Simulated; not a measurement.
# Cl8SbI3, PBE: a self-consistent calculation at fixed positions

Program: an electronic-structure code (development build), plane waves with its own PAW datasets. The cell is strained, with displaced atoms. It was generated, and needn't be a real material.

## Input

Lengths are in Å, energies in eV and positions fractional. Keys for the starting density, mixing and convergence are left out.

```yaml
crystal:
  lattice:
    - [7.288721, -0.03642, -0.003029]
    - [1.034624, 6.984123, -0.06217]
    - [0.995994, 0.006753, 7.86]
  atoms:
    - { symbol: Cl, position: [0.498378, 0.237922, 0.907566] }
    - { symbol: Cl, position: [0.500272, 0.753108, 0.082157] }
    - { symbol: Cl, position: [0.843506, 0.234563, 0.492073] }
    - { symbol: Cl, position: [0.16348, 0.780986, 0.515648] }
    - { symbol: Cl, position: [0.725603, 0.693563, 0.429733] }
    - { symbol: Cl, position: [0.272323, 0.314196, 0.574198] }
    - { symbol: Sb, position: [0.001342, 0.497342, 0.491975] }
    - { symbol: I, position: [0.005185, 0.998264, 0.003614] }
    - { symbol: I, position: [0.651359, 0.235699, 0.169648] }
    - { symbol: I, position: [0.340039, 0.776482, 0.828515] }
    - { symbol: Cl, position: [0.108964, 0.465369, 0.198225] }
    - { symbol: Cl, position: [0.897888, 0.539998, 0.798597] }
kpoints:
  mp_grid: { grid: [3, 3, 3], shift: [0.5, 0.5, 0.0] }
magnetization:
  spin_polarized: false
scf:
  occupations: { method: fermi_dirac }
  lower_state_search: "off"
hamiltonian:
  pseudopotentials: { kind: paw }
  xc: pbe
basis:
  ecutwfc: 420
```

## Result

- Free energy: -37663.6655 eV per cell, -3138.6388 eV per atom (its zero depends on the PAW datasets)
- Energy extrapolated to zero smearing: -37663.6636 eV per cell
- Valence electrons: 122
- k-points at the start of the run: 14
- Spin: not polarised

Electrons near each atom are the smooth valence density's integral over a sphere (radii in Å: Cl 1.28, Sb 1.40, I 1.40). The spheres may overlap, only waves up to 11 Å⁻¹ are summed, and the values aren't ionic charges.

| Atom | Electrons |
|---|---|
| Cl 1 | 6.08 |
| Cl 2 | 6.11 |
| Cl 3 | 6.22 |
| Cl 4 | 6.16 |
| Cl 5 | 6.20 |
| Cl 6 | 6.21 |
| Sb 7 | 13.22 |
| I 8 | 14.95 |
| I 9 | 14.87 |
| I 10 | 14.89 |
| Cl 11 | 6.20 |
| Cl 12 | 6.17 |

Long-wave Fourier components of the smooth valence density, as its integral over the cell times exp(-iG·r), in electrons:

| h k l | d, Å | Re | Im |
|---|---|---|---|
| 0 0 1 | 7.860 | 7.61 | -0.09 |
| 1 0 0 | 7.159 | 13.8 | -1.47 |
| 0 1 0 | 6.989 | -8.33 | 0.07 |
| 1 0 1 | 5.657 | 2.39 | -0.88 |
| 1 1 0 | 5.397 | 12.5 | -0.83 |
| 0 1 -1 | 5.242 | 43.7 | -0.96 |
| 0 1 1 | 5.204 | 9.76 | 1.58 |
| 1 0 -1 | 4.991 | -34.9 | -0.14 |
| 1 -1 0 | 4.681 | -26.2 | -1.72 |
| 1 1 1 | 4.645 | 40.6 | 0.25 |
| 1 1 -1 | 4.276 | 17.2 | 0.34 |
| 1 -1 1 | 4.184 | 11.1 | -2.10 |
| 0 0 2 | 3.930 | 20.9 | -0.10 |
| 1 -1 -1 | 3.877 | 7.28 | -0.63 |

This state isn't known to be the ground state.
